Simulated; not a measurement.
# S5P2Tl2, LDA: a self-consistent calculation at fixed positions

Program: an electronic-structure code (development build), plane waves with its own PAW datasets. The cell is a crystal's, with a point defect. It was generated, and needn't be a real material.

## Input

Lengths are in Å, energies in eV and positions fractional. Keys for the starting density, mixing and convergence are left out.

```yaml
crystal:
  lattice:
    - [0.224606, 6.821714, 0.015861]
    - [3.954651, -3.271229, 4.506346]
    - [4.232404, 3.529728, -4.553087]
  atoms:
    - { symbol: S, position: [0.503731, 0.291828, 0.285941] }
    - { symbol: S, position: [0.491383, 0.707587, 0.67337] }
    - { symbol: P, position: [0.332953, 0.346892, 0.653914] }
    - { symbol: P, position: [0.672689, 0.65437, 0.3223] }
    - { symbol: Tl, position: [0.976456, 0.715696, 0.753617] }
    - { symbol: Tl, position: [0.968551, 0.232738, 0.300477] }
    - { symbol: S, position: [0.460425, 0.22966, 0.774343] }
    - { symbol: S, position: [0.984466, 0.22088, 0.75991] }
    - { symbol: S, position: [0.022443, 0.795041, 0.218788] }
kpoints:
  mp_grid: { grid: [4, 3, 3], shift: [0.0, 0.0, 0.0] }
magnetization:
  spin_polarized: false
scf:
  occupations: { method: gaussian, width: 0.0271 }
  lower_state_search: "off"
hamiltonian:
  pseudopotentials: { kind: paw }
  xc: lda
basis:
  ecutwfc: 420
```

## Result

- Free energy: -28093.8504 eV per cell, -3121.5389 eV per atom (its zero depends on the PAW datasets)
- Energy extrapolated to zero smearing: -28093.8504 eV per cell
- Valence electrons: 66
- k-points at the start of the run: 19
- Spin: not polarised

Electrons near each atom are the smooth valence density's integral over a sphere (radii in Å: S 1.32, P 1.39, Tl 1.40). The spheres may overlap, only waves up to 11 Å⁻¹ are summed, and the values aren't ionic charges.

| Atom | Electrons |
|---|---|
| S 1 | 5.32 |
| S 2 | 5.40 |
| P 3 | 5.52 |
| P 4 | 5.15 |
| Tl 5 | 11.10 |
| Tl 6 | 11.12 |
| S 7 | 5.38 |
| S 8 | 5.49 |
| S 9 | 5.48 |

Long-wave Fourier components of the smooth valence density, as its integral over the cell times exp(-iG·r), in electrons:

| h k l | d, Å | Re | Im |
|---|---|---|---|
| 0 0 1 | 6.109 | -8.28 | 4.68 |
| 0 1 0 | 6.038 | -5.10 | -5.12 |
| 1 0 0 | 5.461 | 12.5 | 2.13 |
| 1 -1 1 | 5.434 | 2.89 | -5.85 |
| 1 0 1 | 5.407 | 8.59 | -3.72 |
| 1 -1 0 | 5.074 | 8.76 | -4.52 |
| 0 1 -1 | 4.537 | 11.5 | 5.09 |
| 0 1 1 | 4.087 | -6.65 | -0.21 |
| 1 -1 2 | 3.482 | -3.89 | 4.52 |
| 1 1 0 | 3.469 | 0.56 | 2.55 |
| 2 -1 1 | 3.406 | 16.1 | 0.22 |
| 1 0 -1 | 3.401 | -2.51 | 1.65 |
| 1 -2 1 | 3.364 | -2.76 | 2.74 |
| 1 0 2 | 3.362 | -15.3 | 2.43 |

This state isn't known to be the ground state.
